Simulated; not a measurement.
# Nb8N8, PBE: a self-consistent calculation at fixed positions

Program: an electronic-structure code (development build), plane waves with its own PAW datasets. The cell is strained, with displaced atoms. It was generated, and needn't be a real material.

## Input

Lengths are in Å, energies in eV and positions fractional. Keys for the starting density, mixing and convergence are left out.

```yaml
crystal:
  lattice:
    - [2.992728, 5.243748, 0.0772]
    - [-4.402637, 2.571959, 0.004325]
    - [1.52889, 2.68769, 5.822248]
  atoms:
    - { symbol: Nb, position: [0.14651, 0.157759, 0.234746] }
    - { symbol: Nb, position: [0.125946, 0.696968, 0.730749] }
    - { symbol: Nb, position: [0.609706, 0.138407, 0.235164] }
    - { symbol: Nb, position: [0.38934, 0.192485, 0.781316] }
    - { symbol: Nb, position: [0.656504, 0.703262, 0.7544] }
    - { symbol: Nb, position: [0.420452, 0.663382, 0.215437] }
    - { symbol: Nb, position: [0.852314, 0.179213, 0.78817] }
    - { symbol: Nb, position: [0.971182, 0.686655, 0.216738] }
    - { symbol: "N", position: [0.005474, 0.017973, 0.031928] }
    - { symbol: "N", position: [0.025953, 0.513237, 0.477878] }
    - { symbol: "N", position: [0.458351, 0.018139, 0.007407] }
    - { symbol: "N", position: [0.244031, 0.956243, 0.49661] }
    - { symbol: "N", position: [0.485384, 0.547125, 0.523375] }
    - { symbol: "N", position: [0.231022, 0.46272, 0.016597] }
    - { symbol: "N", position: [0.770955, 0.040223, 0.500482] }
    - { symbol: "N", position: [0.770045, 0.456308, 0.992281] }
kpoints:
  mp_grid: { grid: [4, 4, 3], shift: [0.5, 0.0, 0.5] }
magnetization:
  spin_polarized: false
scf:
  occupations: { method: fermi_dirac }
  lower_state_search: "off"
hamiltonian:
  pseudopotentials: { kind: paw }
  xc: pbe
basis:
  ecutwfc: 420
```

## Result

- Free energy: -39497.8761 eV per cell, -2468.6173 eV per atom (its zero depends on the PAW datasets)
- Energy extrapolated to zero smearing: -39497.7885 eV per cell
- Valence electrons: 144
- k-points at the start of the run: 24
- Spin: not polarised

Electrons near each atom are the smooth valence density's integral over a sphere (radii in Å: Nb 1.40, N 1.02). The spheres may overlap, only waves up to 11 Å⁻¹ are summed, and the values aren't ionic charges.

| Atom | Electrons |
|---|---|
| Nb 1 | 12.43 |
| Nb 2 | 11.97 |
| Nb 3 | 11.75 |
| Nb 4 | 12.05 |
| Nb 5 | 11.68 |
| Nb 6 | 11.83 |
| Nb 7 | 12.06 |
| Nb 8 | 12.12 |
| N 9 | 5.10 |
| N 10 | 4.93 |
| N 11 | 5.34 |
| N 12 | 5.04 |
| N 13 | 4.80 |
| N 14 | 5.28 |
| N 15 | 4.89 |
| N 16 | 5.15 |

Long-wave Fourier components of the smooth valence density, as its integral over the cell times exp(-iG·r), in electrons:

| h k l | d, Å | Re | Im |
|---|---|---|---|
| 0 0 1 | 5.782 | 10.0 | -1.43 |
| 1 0 1 | 5.408 | -9.19 | -0.80 |
| 1 0 0 | 5.296 | 1.10 | -4.25 |
| 0 1 0 | 5.099 | 4.72 | 0.97 |
| 0 1 1 | 3.827 | 1.38 | -8.86 |
| 0 1 -1 | 3.821 | 1.12 | -4.56 |
| 1 1 1 | 3.728 | -2.96 | -1.43 |
| 1 -1 1 | 3.692 | 2.51 | -0.92 |
| 1 1 0 | 3.688 | 1.06 | 5.47 |
| 1 -1 0 | 3.658 | -4.38 | -1.30 |
| 1 0 2 | 3.287 | -2.62 | -1.38 |
| 1 0 -1 | 3.212 | 5.82 | 1.93 |
| 2 0 1 | 3.018 | -3.91 | -7.94 |
| 0 0 2 | 2.891 | -23.7 | -5.56 |

This state isn't known to be the ground state.
